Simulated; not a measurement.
# Yb2Zn2Sn2, LDA: a self-consistent calculation at fixed positions

Program: an electronic-structure code (development build), plane waves with its own PAW datasets. The cell is strained, with displaced atoms. It was generated, and needn't be a real material.

## Input

Lengths are in Å, energies in eV and positions fractional. Keys for the starting density, mixing and convergence are left out.

```yaml
crystal:
  lattice:
    - [2.308815, 3.977085, 0.196324]
    - [-2.247231, 3.941529, 0.063076]
    - [0.214274, 0.240835, 7.558142]
  atoms:
    - { symbol: Yb, position: [0.003401, 8.2e-05, 0.252265], spin: 1.0 }
    - { symbol: Yb, position: [0.016045, 8.7e-05, 0.748582], spin: 1.0 }
    - { symbol: Zn, position: [0.339858, 0.325231, 0.058205] }
    - { symbol: Zn, position: [0.660419, 0.670917, 0.556571] }
    - { symbol: Sn, position: [0.330139, 0.336525, 0.480258] }
    - { symbol: Sn, position: [0.66669, 0.662731, 0.982939] }
kpoints:
  mp_grid: { grid: [5, 5, 3], shift: [0.5, 0.0, 0.5] }
magnetization:
  spin_polarized: true
scf:
  occupations: { method: fermi_dirac, width: 0.0355 }
hamiltonian:
  pseudopotentials: { kind: paw }
  xc: lda
basis:
  ecutwfc: 420
```

## Result

- Free energy: -45376.1184 eV per cell, -7562.6864 eV per atom (its zero depends on the PAW datasets)
- Energy extrapolated to zero smearing: -45376.1145 eV per cell
- Valence electrons: 100
- k-points at the start of the run: 38
- Spin: collinear, with every site's spin moment under 0.01 μB

Electrons near each atom are the smooth valence density's integral over a sphere (radii in Å: Yb 1.40, Zn 1.40, Sn 1.40). The spheres may overlap, only waves up to 11 Å⁻¹ are summed, and the values aren't ionic charges.

| Atom | Electrons |
|---|---|
| Yb 1 | 22.10 |
| Yb 2 | 22.09 |
| Zn 3 | 11.33 |
| Zn 4 | 11.33 |
| Sn 5 | 12.46 |
| Sn 6 | 12.46 |

Long-wave Fourier components of the smooth valence density, as its integral over the cell times exp(-iG·r), in electrons:

| h k l | d, Å | Re | Im |
|---|---|---|---|
| 0 0 1 | 7.537 | -0.53 | -0.32 |
| 1 0 0 | 3.966 | 17.5 | -2.41 |
| 1 1 0 | 3.953 | 18.2 | -2.57 |
| 0 1 0 | 3.922 | 18.3 | -0.15 |
| 0 0 2 | 3.768 | -3.88 | -7.85 |
| 1 0 1 | 3.634 | -6.63 | 1.82 |
| 1 1 1 | 3.596 | 8.65 | -1.22 |
| 0 1 -1 | 3.504 | 7.31 | 0.55 |
| 0 1 1 | 3.455 | -7.78 | 0.57 |
| 1 1 -1 | 3.412 | -9.17 | -1.19 |
| 1 0 -1 | 3.397 | 5.28 | 1.42 |
| 1 0 2 | 2.850 | -45.8 | 6.21 |
| 1 1 2 | 2.819 | -45.2 | 5.43 |
| 0 1 -2 | 2.741 | -44.3 | -3.21 |

This state isn't known to be the ground state.
